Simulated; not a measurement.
# Br2La2, PBE: a self-consistent calculation at fixed positions

Program: an electronic-structure code (development build), plane waves with its own PAW datasets. The cell is a known structure type with other elements put in, then strained and with its atoms displaced. It was generated, and needn't be a real material.

## Input

Lengths are in Å, energies in eV and positions fractional. Keys for the starting density, mixing and convergence are left out.

```yaml
crystal:
  lattice:
    - [3.959483, 0.005009, 6.4e-05]
    - [-1.975403, 3.450488, 0.004404]
    - [-0.002735, -2.289468, 9.629]
  atoms:
    - { symbol: Br, position: [0.432681, 0.820406, 0.167279] }
    - { symbol: Br, position: [0.608781, 0.228273, 0.836931] }
    - { symbol: La, position: [0.212177, 0.458786, 0.633554] }
    - { symbol: La, position: [0.757276, 0.571477, 0.358865] }
kpoints:
  mp_grid: { grid: [5, 5, 2], shift: [0.5, 0.5, 0.0] }
magnetization:
  spin_polarized: false
scf:
  occupations: { method: fermi_dirac }
  lower_state_search: "off"
hamiltonian:
  pseudopotentials: { kind: paw }
  xc: pbe
basis:
  ecutwfc: 420
```

## Result

- Free energy: -18071.1598 eV per cell, -4517.7900 eV per atom (its zero depends on the PAW datasets)
- Energy extrapolated to zero smearing: -18071.0861 eV per cell
- Valence electrons: 36
- k-points at the start of the run: 26
- Spin: not polarised

Electrons near each atom are the smooth valence density's integral over a sphere (radii in Å: Br 1.40, La 1.40). The spheres may overlap, only waves up to 11 Å⁻¹ are summed, and the values aren't ionic charges.

| Atom | Electrons |
|---|---|
| Br 1 | 6.16 |
| Br 2 | 6.12 |
| La 3 | 8.27 |
| La 4 | 8.30 |

Long-wave Fourier components of the smooth valence density, as its integral over the cell times exp(-iG·r), in electrons:

| h k l | d, Å | Re | Im |
|---|---|---|---|
| 0 0 1 | 9.632 | -6.21 | -0.39 |
| 0 0 2 | 4.816 | -6.82 | 0.07 |
| 0 1 -1 | 3.428 | -1.48 | 0.27 |
| 1 0 0 | 3.415 | -4.66 | 0.92 |
| 1 -1 0 | 3.408 | -3.30 | 0.25 |
| 0 1 0 | 3.360 | -6.81 | 0.53 |
| 1 0 -1 | 3.344 | -7.71 | -0.59 |
| 1 -1 1 | 3.337 | -6.65 | -1.74 |
| 0 0 3 | 3.211 | 1.12 | 0.81 |
| 0 1 -2 | 3.112 | -1.81 | 0.17 |
| 1 0 1 | 3.107 | 0.26 | 1.46 |
| 1 -1 -1 | 3.101 | -0.72 | 0.67 |
| 0 1 1 | 2.968 | 12.1 | -1.38 |
| 1 0 -2 | 2.953 | 12.2 | -0.18 |

This state isn't known to be the ground state.
